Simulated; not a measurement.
# Sb4Ca2O8, a composed functional: a self-consistent calculation at fixed positions

Program: an electronic-structure code (development build), plane waves with its own PAW datasets. The cell is a known structure type with other elements put in, then strained and with its atoms displaced. It was generated, and needn't be a real material.

## Input

Lengths are in Å, energies in eV and positions fractional. Keys for the starting density, mixing and convergence are left out.

```yaml
crystal:
  lattice:
    - [3.18205, -0.018375, -0.093281]
    - [1.621476, -5.497404, -0.040913]
    - [0.293938, 0.010891, -10.58052]
  atoms:
    - { symbol: Sb, position: [0.396674, 0.252413, 0.915292] }
    - { symbol: Sb, position: [0.637262, 0.754066, 0.421318] }
    - { symbol: Sb, position: [0.622352, 0.727322, 0.08237] }
    - { symbol: Sb, position: [0.361274, 0.276296, 0.573432] }
    - { symbol: Ca, position: [0.127717, 0.756545, 0.758823] }
    - { symbol: Ca, position: [0.903669, 0.212346, 0.261828] }
    - { symbol: O, position: [0.324458, 0.42815, 0.358529] }
    - { symbol: O, position: [0.780016, 0.552787, 0.876516] }
    - { symbol: O, position: [0.727089, 0.572424, 0.633706] }
    - { symbol: O, position: [0.31163, 0.434651, 0.116557] }
    - { symbol: O, position: [0.956526, 0.014394, 0.979926] }
    - { symbol: O, position: [0.003207, 0.009868, 0.502609] }
    - { symbol: O, position: [0.485876, 0.076697, 0.748759] }
    - { symbol: O, position: [0.561591, 0.928058, 0.252179] }
kpoints:
  mp_grid: { grid: [6, 4, 2], shift: [0.0, 0.5, 0.0] }
magnetization:
  spin_polarized: false
scf:
  occupations: { method: fermi_dirac }
  lower_state_search: "off"
hamiltonian:
  pseudopotentials: { kind: paw }
  xc: { exchange: r2scan, correlation: pbe }
basis:
  ecutwfc: 500
```

## Result

- Free energy: -34186.6622 eV per cell, -2441.9044 eV per atom (its zero depends on the PAW datasets)
- Energy extrapolated to zero smearing: -34186.6301 eV per cell
- Valence electrons: 128
- k-points at the start of the run: 24
- Spin: not polarised

Electrons near each atom are the smooth valence density's integral over a sphere (radii in Å: Sb 1.40, Ca 1.40, O 0.95). The spheres may overlap, only waves up to 11 Å⁻¹ are summed, and the values aren't ionic charges.

| Atom | Electrons |
|---|---|
| Sb 1 | 13.24 |
| Sb 2 | 13.05 |
| Sb 3 | 12.98 |
| Sb 4 | 12.98 |
| Ca 5 | 8.73 |
| Ca 6 | 8.79 |
| O 7 | 5.69 |
| O 8 | 5.72 |
| O 9 | 5.69 |
| O 10 | 5.68 |
| O 11 | 5.71 |
| O 12 | 5.70 |
| O 13 | 5.79 |
| O 14 | 5.83 |

Long-wave Fourier components of the smooth valence density, as its integral over the cell times exp(-iG·r), in electrons:

| h k l | d, Å | Re | Im |
|---|---|---|---|
| 0 0 1 | 10.567 | -0.04 | 0.64 |
| 0 1 0 | 5.488 | -0.92 | -1.13 |
| 0 0 2 | 5.284 | 9.01 | 3.94 |
| 0 1 -1 | 4.875 | -7.22 | 1.52 |
| 0 1 1 | 4.865 | 4.47 | -0.75 |
| 0 1 -2 | 3.811 | -3.97 | -4.95 |
| 0 1 2 | 3.801 | 0.15 | 2.88 |
| 0 0 3 | 3.522 | -0.24 | 2.03 |
| 1 1 0 | 3.062 | -18.1 | 3.91 |
| 1 0 0 | 3.043 | -19.7 | 3.04 |
| 1 1 1 | 2.985 | -8.38 | 0.03 |
| 1 0 1 | 2.969 | 7.85 | 3.47 |
| 0 1 -3 | 2.968 | -38.0 | -3.28 |
| 0 1 3 | 2.961 | 35.7 | 1.02 |

This state isn't known to be the ground state.
